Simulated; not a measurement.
# Y2C2I2, LDA: a self-consistent calculation at fixed positions

Program: an electronic-structure code (development build), plane waves with its own PAW datasets. The cell is a slab in vacuum. It was generated, and needn't be a real material.

## Input

Lengths are in Å, energies in eV and positions fractional. Keys for the starting density, mixing and convergence are left out.

```yaml
crystal:
  lattice:
    - [3.848317, 0.0, 0.0]
    - [-1.933718, 3.567042, 0.0]
    - [0.0, 0.0, 23.87377253]
  atoms:
    - { symbol: "Y", position: [0.171558, 0.353662, 0.44153415] }
    - { symbol: "Y", position: [0.897755, 0.799842, 0.56053179] }
    - { symbol: C, position: [0.461916, 0.922186, 0.48717509] }
    - { symbol: C, position: [0.619926, 0.235328, 0.51525865] }
    - { symbol: I, position: [0.225361, 0.467514, 0.64396075] }
    - { symbol: I, position: [0.830241, 0.6716, 0.35603925] }
kpoints:
  mp_grid: { grid: [5, 5, 1], shift: [0.5, 0.5, 0.0] }
magnetization:
  spin_polarized: false
scf:
  occupations: { method: gaussian, width: 0.0429 }
  lower_state_search: "off"
hamiltonian:
  pseudopotentials: { kind: paw }
  xc: lda
efield:
  axis: 3
  dipole_correction: true
  amplitude: 0.106
basis:
  ecutwfc: 420
```

## Result

- Free energy: -22694.1125 eV per cell, -3782.3521 eV per atom (its zero depends on the PAW datasets)
- Energy extrapolated to zero smearing: -22694.1105 eV per cell
- Valence electrons: 64
- k-points at the start of the run: 13
- Spin: not polarised

Electrons near each atom are the smooth valence density's integral over a sphere (radii in Å: Y 1.40, C 1.06, I 1.40). The spheres may overlap, only waves up to 11 Å⁻¹ are summed, and the values aren't ionic charges.

| Atom | Electrons |
|---|---|
| Y 1 | 8.98 |
| Y 2 | 9.00 |
| C 3 | 4.25 |
| C 4 | 4.25 |
| I 5 | 15.18 |
| I 6 | 15.17 |

Long-wave Fourier components of the smooth valence density, as its integral over the cell times exp(-iG·r), in electrons:

| h k l | d, Å | Re | Im |
|---|---|---|---|
| 0 0 1 | 23.874 | -48.9 | 0.18 |
| 0 0 2 | 11.937 | 15.1 | -0.30 |
| 0 0 3 | 7.958 | 12.8 | 0.34 |
| 0 0 4 | 5.968 | -18.1 | -0.26 |
| 0 0 5 | 4.775 | 3.75 | 0.09 |
| 0 0 6 | 3.979 | 12.8 | 0.10 |
| 0 1 0 | 3.567 | -16.2 | 7.47 |
| 0 1 1 | 3.528 | 15.8 | -7.05 |
| 0 1 -1 | 3.528 | 3.35 | -1.66 |
| 0 1 2 | 3.418 | -0.59 | -0.30 |
| 0 1 -2 | 3.418 | 10.3 | -4.66 |
| 0 0 7 | 3.410 | -16.4 | -0.24 |
| 1 -1 0 | 3.391 | 9.38 | 2.65 |
| 1 0 0 | 3.383 | 10.2 | -1.74 |

This state isn't known to be the ground state.
